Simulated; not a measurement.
# LuAs, PBEsol: a self-consistent calculation at fixed positions

Program: an electronic-structure code (development build), plane waves with its own PAW datasets. The cell is a known structure type with other elements put in, at an estimated volume. It was generated, and needn't be a real material.

## Input

Lengths are in Å, energies in eV and positions fractional. Keys for the starting density, mixing and convergence are left out.

```yaml
crystal:
  lattice:
    - [0.0, 2.862438, 2.862438]
    - [2.862438, 0.0, 2.862438]
    - [2.862438, 2.862438, 0.0]
  atoms:
    - { symbol: Lu, position: [0.0, 0.0, 0.0] }
    - { symbol: As, position: [0.5, 0.5, 0.5] }
kpoints:
  mp_grid: { grid: [5, 5, 5], shift: [0.0, 0.0, 0.0] }
magnetization:
  spin_polarized: false
scf:
  occupations: { method: fermi_dirac, width: 0.0172 }
  lower_state_search: "off"
hamiltonian:
  pseudopotentials: { kind: paw }
  xc: pbesol
basis:
  ecutwfc: 420
```

## Result

- Free energy: -19427.3785 eV per cell, -9713.6892 eV per atom (its zero depends on the PAW datasets)
- Energy extrapolated to zero smearing: -19427.3779 eV per cell
- Valence electrons: 40
- k-points at the start of the run: 10
- Spin: not polarised

Electrons near each atom are the smooth valence density's integral over a sphere (radii in Å: Lu 1.40, As 1.40). The spheres may overlap, only waves up to 11 Å⁻¹ are summed, and the values aren't ionic charges.

| Atom | Electrons |
|---|---|
| Lu 1 | 22.83 |
| As 2 | 14.26 |

Long-wave Fourier components of the smooth valence density, as its integral over the cell times exp(-iG·r), in electrons:

| h k l | d, Å | Re | Im |
|---|---|---|---|
| 0 0 1 | 3.305 | 7.31 | 0.00 |
| 0 1 0 | 3.305 | 7.31 | 0.00 |
| 1 0 0 | 3.305 | 7.31 | 0.00 |
| 1 1 1 | 3.305 | 7.31 | 0.00 |
| 0 1 1 | 2.862 | 26.5 | 0.00 |
| 1 0 1 | 2.862 | 26.5 | 0.00 |
| 1 1 0 | 2.862 | 26.5 | 0.00 |
| 0 1 -1 | 2.024 | 19.9 | 0.00 |
| 1 0 -1 | 2.024 | 19.9 | 0.00 |
| 1 1 2 | 2.024 | 19.9 | 0.00 |
| 1 2 1 | 2.024 | 19.9 | 0.00 |
| 1 -1 0 | 2.024 | 19.9 | 0.00 |
| 2 1 1 | 2.024 | 19.9 | 0.00 |
| 0 1 2 | 1.726 | 4.59 | 0.00 |

This state isn't known to be the ground state.
